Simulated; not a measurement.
# F6KYRb2, PBE: a self-consistent calculation at fixed positions

Program: an electronic-structure code (development build), plane waves with its own PAW datasets. The cell is a known structure type with other elements put in, at an estimated volume. It was generated, and needn't be a real material.

## Input

Lengths are in Å, energies in eV and positions fractional. Keys for the starting density, mixing and convergence are left out.

```yaml
crystal:
  lattice:
    - [0.0, 4.728277, 4.728277]
    - [4.728277, 0.0, 4.728277]
    - [4.728277, 4.728277, 0.0]
  atoms:
    - { symbol: F, position: [0.775, 0.225, 0.225] }
    - { symbol: F, position: [0.225, 0.775, 0.225] }
    - { symbol: F, position: [0.225, 0.775, 0.775] }
    - { symbol: F, position: [0.775, 0.225, 0.775] }
    - { symbol: F, position: [0.225, 0.225, 0.775] }
    - { symbol: F, position: [0.775, 0.775, 0.225] }
    - { symbol: K, position: [0.5, 0.5, 0.5] }
    - { symbol: "Y", position: [0.0, 0.0, 0.0] }
    - { symbol: Rb, position: [0.25, 0.25, 0.25] }
    - { symbol: Rb, position: [0.75, 0.75, 0.75] }
kpoints:
  mp_grid: { grid: [4, 4, 4], shift: [0.0, 0.0, 0.0] }
magnetization:
  spin_polarized: false
scf:
  occupations: { method: fermi_dirac }
  lower_state_search: "off"
hamiltonian:
  pseudopotentials: { kind: paw }
  xc: pbe
basis:
  ecutwfc: 420
```

## Result

- Free energy: -16787.6390 eV per cell, -1678.7639 eV per atom (its zero depends on the PAW datasets)
- Energy extrapolated to zero smearing: -16787.6390 eV per cell
- Valence electrons: 80
- k-points at the start of the run: 8
- Spin: not polarised

Electrons near each atom are the smooth valence density's integral over a sphere (radii in Å: F 0.96, K 1.40, Y 1.40, Rb 1.40). The spheres may overlap, only waves up to 11 Å⁻¹ are summed, and the values aren't ionic charges.

| Atom | Electrons |
|---|---|
| F 1 | 6.72 |
| F 2 | 6.72 |
| F 3 | 6.72 |
| F 4 | 6.72 |
| F 5 | 6.72 |
| F 6 | 6.72 |
| K 7 | 7.89 |
| Y 8 | 9.28 |
| Rb 9 | 7.42 |
| Rb 10 | 7.42 |

Long-wave Fourier components of the smooth valence density, as its integral over the cell times exp(-iG·r), in electrons:

| h k l | d, Å | Re | Im |
|---|---|---|---|
| 1 1 1 | 5.460 | 7.26 | 0.00 |
| 0 0 1 | 5.460 | 7.26 | 0.00 |
| 0 1 0 | 5.460 | 7.26 | 0.00 |
| 1 0 0 | 5.460 | 7.26 | 0.00 |
| 0 1 1 | 4.728 | 15.7 | 0.00 |
| 1 0 1 | 4.728 | 15.7 | 0.00 |
| 1 1 0 | 4.728 | 15.7 | 0.00 |
| 1 1 2 | 3.343 | 10.3 | 0.00 |
| 1 -1 0 | 3.343 | 10.3 | 0.00 |
| 0 1 -1 | 3.343 | 10.3 | 0.00 |
| 1 0 -1 | 3.343 | 10.3 | 0.00 |
| 1 2 1 | 3.343 | 10.3 | 0.00 |
| 2 1 1 | 3.343 | 10.3 | 0.00 |
| 0 2 1 | 2.851 | -1.36 | 0.00 |

This state isn't known to be the ground state.
